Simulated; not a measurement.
# H12B4, r2SCAN: a self-consistent calculation at fixed positions

Program: an electronic-structure code (development build), plane waves with its own PAW datasets. The cell is a slab in vacuum. It was generated, and needn't be a real material.

## Input

Lengths are in Å, energies in eV and positions fractional. Keys for the starting density, mixing and convergence are left out.

```yaml
crystal:
  lattice:
    - [4.359334, 0.0, 0.0]
    - [-1.520729, -5.485655, 0.0]
    - [0.0, 0.0, 23.22121601]
  atoms:
    - { symbol: H, position: [0.21667, 0.807155, 0.63395543] }
    - { symbol: H, position: [0.287113, 0.698261, 0.49719453] }
    - { symbol: H, position: [0.792729, 0.194827, 0.63018996] }
    - { symbol: H, position: [0.710928, 0.305013, 0.49210457] }
    - { symbol: H, position: [0.127, 0.487261, 0.59780405] }
    - { symbol: H, position: [0.375044, 0.018328, 0.45901543] }
    - { symbol: H, position: [0.879512, 0.520099, 0.3906658] }
    - { symbol: H, position: [0.624875, 0.980066, 0.52807235] }
    - { symbol: H, position: [0.79742, 0.669297, 0.5921389] }
    - { symbol: H, position: [0.703188, 0.828101, 0.45325882] }
    - { symbol: H, position: [0.203502, 0.332264, 0.39538653] }
    - { symbol: H, position: [0.299573, 0.167435, 0.53511144] }
    - { symbol: B, position: [0.001866, 0.644784, 0.62038063] }
    - { symbol: B, position: [0.497454, 0.855576, 0.48337786] }
    - { symbol: B, position: [0.9957, 0.356498, 0.36604457] }
    - { symbol: B, position: [0.502848, 0.146865, 0.50605131] }
kpoints:
  mp_grid: { grid: [4, 4, 1], shift: [0.0, 0.0, 0.0] }
magnetization:
  spin_polarized: false
scf:
  occupations: { method: cold, width: 0.2859 }
  lower_state_search: "off"
hamiltonian:
  pseudopotentials: { kind: paw }
  xc: r2scan
efield:
  axis: 3
  dipole_correction: true
basis:
  ecutwfc: 500
```

## Result

- Free energy: -808.6788 eV per cell, -50.5424 eV per atom (its zero depends on the PAW datasets)
- Energy extrapolated to zero smearing: -808.6280 eV per cell
- Valence electrons: 24
- k-points at the start of the run: 10
- Spin: not polarised

Electrons near each atom are the smooth valence density's integral over a sphere (radii in Å: H 0.66, B 1.15). The spheres may overlap, only waves up to 11 Å⁻¹ are summed, and the values aren't ionic charges.

| Atom | Electrons |
|---|---|
| H 1 | 0.80 |
| H 2 | 0.83 |
| H 3 | 0.44 |
| H 4 | 0.84 |
| H 5 | 0.71 |
| H 6 | 0.78 |
| H 7 | 0.70 |
| H 8 | 0.80 |
| H 9 | 0.83 |
| H 10 | 0.80 |
| H 11 | 0.81 |
| H 12 | 0.83 |
| B 13 | 3.09 |
| B 14 | 3.65 |
| B 15 | 2.58 |
| B 16 | 3.64 |

Long-wave Fourier components of the smooth valence density, as its integral over the cell times exp(-iG·r), in electrons:

| h k l | d, Å | Re | Im |
|---|---|---|---|
| 0 0 1 | 23.221 | -20.4 | 0.78 |
| 0 0 2 | 11.611 | 11.8 | -1.17 |
| 0 0 3 | 7.740 | -3.39 | 0.84 |
| 0 0 4 | 5.805 | -0.81 | 0.19 |
| 0 1 0 | 5.486 | 0.01 | 0.08 |
| 0 1 1 | 5.339 | -3.77 | 0.29 |
| 0 1 -1 | 5.339 | 1.71 | -0.68 |
| 0 1 2 | 4.960 | 6.96 | 0.00 |
| 0 1 -2 | 4.960 | -0.05 | 0.72 |
| 0 0 5 | 4.644 | -0.01 | -1.47 |
| 0 1 3 | 4.476 | -7.56 | -0.61 |
| 0 1 -3 | 4.476 | -4.03 | 0.21 |
| 1 0 0 | 4.201 | -0.23 | -0.09 |
| 1 0 1 | 4.134 | 1.95 | 0.38 |

This state isn't known to be the ground state.
